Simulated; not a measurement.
# P2U2, PBE +U: a self-consistent calculation at fixed positions

Program: an electronic-structure code (development build), plane waves with its own PAW datasets. The cell matches entry 1538902 of the Crystallography Open Database, at 1.048 times its volume per atom.

## Input

Lengths are in Å, energies in eV and positions fractional. Keys for the starting density, mixing and convergence are left out.

```yaml
crystal:
  lattice:
    - [0.0, 5.67287331, 5.67287331]
    - [2.83643666, 0.0, 2.83643666]
    - [2.83643666, 2.83643666, 0.0]
  atoms:
    - { symbol: P, position: [0.0, 0.0, 0.0] }
    - { symbol: P, position: [0.5, 0.0, 0.0] }
    - { symbol: U, position: [0.25, 0.5, 0.5] }
    - { symbol: U, position: [0.75, 0.5, 0.5] }
kpoints:
  mp_grid: { grid: [3, 6, 6], shift: [0.5, 0.0, 0.0] }
magnetization:
  spin_polarized: true
scf:
  occupations: { method: fermi_dirac }
hamiltonian:
  pseudopotentials: { kind: paw }
  xc: pbe
  hubbard:
    projectors: all-electron-ortho-atomic
    sites: [{ species: U, l: f, u_eff: 3.57 }]
basis:
  ecutwfc: 420
```

## Result

- Free energy: -29693.2533 eV per cell, -7423.3133 eV per atom (its zero depends on the PAW datasets)
- Energy extrapolated to zero smearing: -29693.2348 eV per cell
- Valence electrons: 38
- k-points at the start of the run: 56 (the crystal's symmetry wasn't imposed)
- Spin: collinear
- Total spin moment of the cell: about 5.7 μB

Electrons near each atom are the smooth valence density's integral over a sphere (radii in Å: P 1.39, U 1.40). The spheres may overlap, only waves up to 11 Å⁻¹ are summed, and the values aren't ionic charges. The spin moments are the program's own, from other spheres that don't overlap.

| Atom | Electrons | Spin moment, μB |
|---|---|---|
| P 1 | 4.80 | -0.08 |
| P 2 | 4.80 | -0.08 |
| U 3 | 10.95 | 2.45 |
| U 4 | 10.95 | 2.45 |

Long-wave Fourier components of the smooth valence density, as the integral over the cell of the density times exp(-iG·r), in electrons:

| h k l | d, Å | Re | Im |
|---|---|---|---|
| 0 1 0 | 3.275 | -8.21 | 0.00 |
| 0 0 1 | 3.275 | -8.21 | 0.00 |
| 2 1 1 | 3.275 | -8.21 | 0.00 |
| 2 0 0 | 3.275 | -8.24 | 0.00 |
| 0 1 1 | 2.836 | 13.3 | 0.00 |
| 2 0 1 | 2.836 | 13.3 | 0.00 |
| 2 1 0 | 2.836 | 13.3 | 0.00 |
| 0 1 -1 | 2.006 | 4.87 | 0.00 |
| 2 2 1 | 2.006 | 4.87 | 0.00 |
| 2 1 2 | 2.006 | 4.87 | 0.00 |
| 2 0 -1 | 2.006 | 4.87 | 0.00 |
| 2 -1 0 | 2.006 | 4.88 | 0.00 |
| 4 1 1 | 2.006 | 4.87 | 0.00 |
| 2 2 2 | 1.710 | -2.33 | 0.00 |

This state isn't known to be the ground state. An open f shell has many self-consistent states, and a run often ends in a higher one.
